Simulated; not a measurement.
# Zn4Pr4, PBE: a self-consistent calculation at fixed positions

Program: an electronic-structure code (development build), plane waves with its own PAW datasets. The cell is a slab in vacuum. It was generated, and needn't be a real material.

## Input

Lengths are in Å, energies in eV and positions fractional. Keys for the starting density, mixing and convergence are left out.

```yaml
crystal:
  lattice:
    - [3.696188, 0.0, 0.0]
    - [-0.004509, 3.687845, 0.0]
    - [0.0, 0.0, 30.11247131]
  atoms:
    - { symbol: Zn, position: [0.929455, 0.989988, 0.28227507] }
    - { symbol: Zn, position: [0.886216, 0.059228, 0.3951381] }
    - { symbol: Zn, position: [0.99534, 0.954094, 0.52734625] }
    - { symbol: Zn, position: [0.930014, 0.989315, 0.6577552] }
    - { symbol: Pr, position: [0.389723, 0.514216, 0.35464497] }
    - { symbol: Pr, position: [0.426971, 0.512032, 0.48007287] }
    - { symbol: Pr, position: [0.508629, 0.52181, 0.58657813] }
    - { symbol: Pr, position: [0.528408, 0.517319, 0.71772493] }
kpoints:
  mp_grid: { grid: [5, 5, 1], shift: [0.0, 0.5, 0.0] }
magnetization:
  spin_polarized: false
scf:
  occupations: { method: fermi_dirac }
  lower_state_search: "off"
hamiltonian:
  pseudopotentials: { kind: paw }
  xc: pbe
efield:
  axis: 3
  dipole_correction: true
basis:
  ecutwfc: 420
```

## Result

- Free energy: -41011.2854 eV per cell, -5126.4107 eV per atom (its zero depends on the PAW datasets)
- Energy extrapolated to zero smearing: -41010.3437 eV per cell
- Valence electrons: 100
- k-points at the start of the run: 13
- Spin: not polarised

Electrons near each atom are the smooth valence density's integral over a sphere (radii in Å: Zn 1.40, Pr 1.40). The spheres may overlap, only waves up to 11 Å⁻¹ are summed, and the values aren't ionic charges.

| Atom | Electrons |
|---|---|
| Zn 1 | 10.89 |
| Zn 2 | 11.31 |
| Zn 3 | 11.42 |
| Zn 4 | 11.18 |
| Pr 5 | 10.47 |
| Pr 6 | 10.49 |
| Pr 7 | 10.44 |
| Pr 8 | 10.41 |

Long-wave Fourier components of the smooth valence density, as its integral over the cell times exp(-iG·r), in electrons:

| h k l | d, Å | Re | Im |
|---|---|---|---|
| 0 0 1 | 30.113 | -64.4 | 0.49 |
| 0 0 2 | 15.056 | 1.81 | 0.44 |
| 0 0 3 | 10.037 | 19.9 | -0.40 |
| 0 0 4 | 7.528 | 0.27 | -2.68 |
| 0 0 5 | 6.022 | -14.4 | 7.34 |
| 0 0 6 | 5.019 | 5.38 | -11.5 |
| 0 0 7 | 4.302 | 0.54 | 13.4 |
| 0 0 8 | 3.764 | 10.4 | -9.48 |
| 1 0 0 | 3.696 | 7.30 | 8.29 |
| 0 1 0 | 3.688 | 7.98 | 3.43 |
| 1 0 1 | 3.669 | -5.13 | -11.9 |
| 1 0 -1 | 3.669 | -2.76 | 6.36 |
| 0 1 1 | 3.660 | -7.07 | -11.3 |
| 0 1 -1 | 3.660 | -0.68 | 6.65 |

This state isn't known to be the ground state.
